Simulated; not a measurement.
# Ba3In2O6, a composed functional: a self-consistent calculation at fixed positions

Program: an electronic-structure code (development build), plane waves with its own PAW datasets. The cell is strained, with displaced atoms. It was generated, and needn't be a real material.

## Input

Lengths are in Å, energies in eV and positions fractional. Keys for the starting density, mixing and convergence are left out.

```yaml
crystal:
  lattice:
    - [-0.021891, 4.20263, 0.00847]
    - [4.199857, -0.021891, -0.002314]
    - [2.094969, 2.068461, -10.893549]
  atoms:
    - { symbol: Ba, position: [0.511002, 0.499901, 0.000746] }
    - { symbol: In, position: [0.102786, 0.111265, 0.798328] }
    - { symbol: In, position: [0.898656, 0.899366, 0.201813] }
    - { symbol: O, position: [0.2, 0.216184, 0.606457] }
    - { symbol: O, position: [0.79681, 0.795261, 0.393477] }
    - { symbol: Ba, position: [0.675667, 0.678762, 0.635483] }
    - { symbol: Ba, position: [0.324734, 0.321858, 0.371199] }
    - { symbol: O, position: [0.09583, 0.575135, 0.825955] }
    - { symbol: O, position: [0.586218, 0.093725, 0.833938] }
    - { symbol: O, position: [0.921397, 0.404492, 0.167869] }
    - { symbol: O, position: [0.420179, 0.912506, 0.16648] }
kpoints:
  mp_grid: { grid: [4, 5, 2], shift: [0.0, 0.5, 0.0] }
magnetization:
  spin_polarized: false
scf:
  occupations: { method: fermi_dirac }
  lower_state_search: "off"
hamiltonian:
  pseudopotentials: { kind: paw }
  xc:
    exchange: { pbe: { weight: 1.0, kappa: 1.146, mu: 0.152 } }
    correlation: pbe
basis:
  ecutwfc: 420
```

## Result

- Free energy: -32124.6494 eV per cell, -2920.4227 eV per atom (its zero depends on the PAW datasets)
- Energy extrapolated to zero smearing: -32124.6491 eV per cell
- Valence electrons: 92
- k-points at the start of the run: 22
- Spin: not polarised

Electrons near each atom are the smooth valence density's integral over a sphere (radii in Å: Ba 1.40, In 1.40, O 0.95). The spheres may overlap, only waves up to 11 Å⁻¹ are summed, and the values aren't ionic charges.

| Atom | Electrons |
|---|---|
| Ba 1 | 7.42 |
| In 2 | 11.80 |
| In 3 | 11.77 |
| O 4 | 5.60 |
| O 5 | 5.59 |
| Ba 6 | 7.38 |
| Ba 7 | 7.38 |
| O 8 | 5.65 |
| O 9 | 5.64 |
| O 10 | 5.64 |
| O 11 | 5.64 |

Long-wave Fourier components of the smooth valence density, as its integral over the cell times exp(-iG·r), in electrons:

| h k l | d, Å | Re | Im |
|---|---|---|---|
| 0 0 1 | 10.897 | 6.48 | 0.30 |
| 0 0 2 | 5.448 | -21.0 | -0.23 |
| 1 0 0 | 4.130 | 7.50 | 0.05 |
| 0 1 1 | 4.125 | 10.5 | -1.52 |
| 1 0 1 | 4.123 | 9.47 | 0.34 |
| 0 1 0 | 4.123 | 6.80 | -1.33 |
| 1 0 -1 | 3.644 | -10.5 | 0.46 |
| 0 1 2 | 3.638 | -9.23 | 0.18 |
| 0 1 -1 | 3.634 | -10.1 | 0.66 |
| 0 0 3 | 3.632 | -17.5 | -1.06 |
| 1 0 2 | 3.631 | -10.7 | -0.06 |
| 1 0 -2 | 3.031 | -15.8 | 0.75 |
| 0 1 3 | 3.026 | -15.4 | 1.83 |
| 0 1 -2 | 3.023 | -15.3 | 0.22 |

This state isn't known to be the ground state.
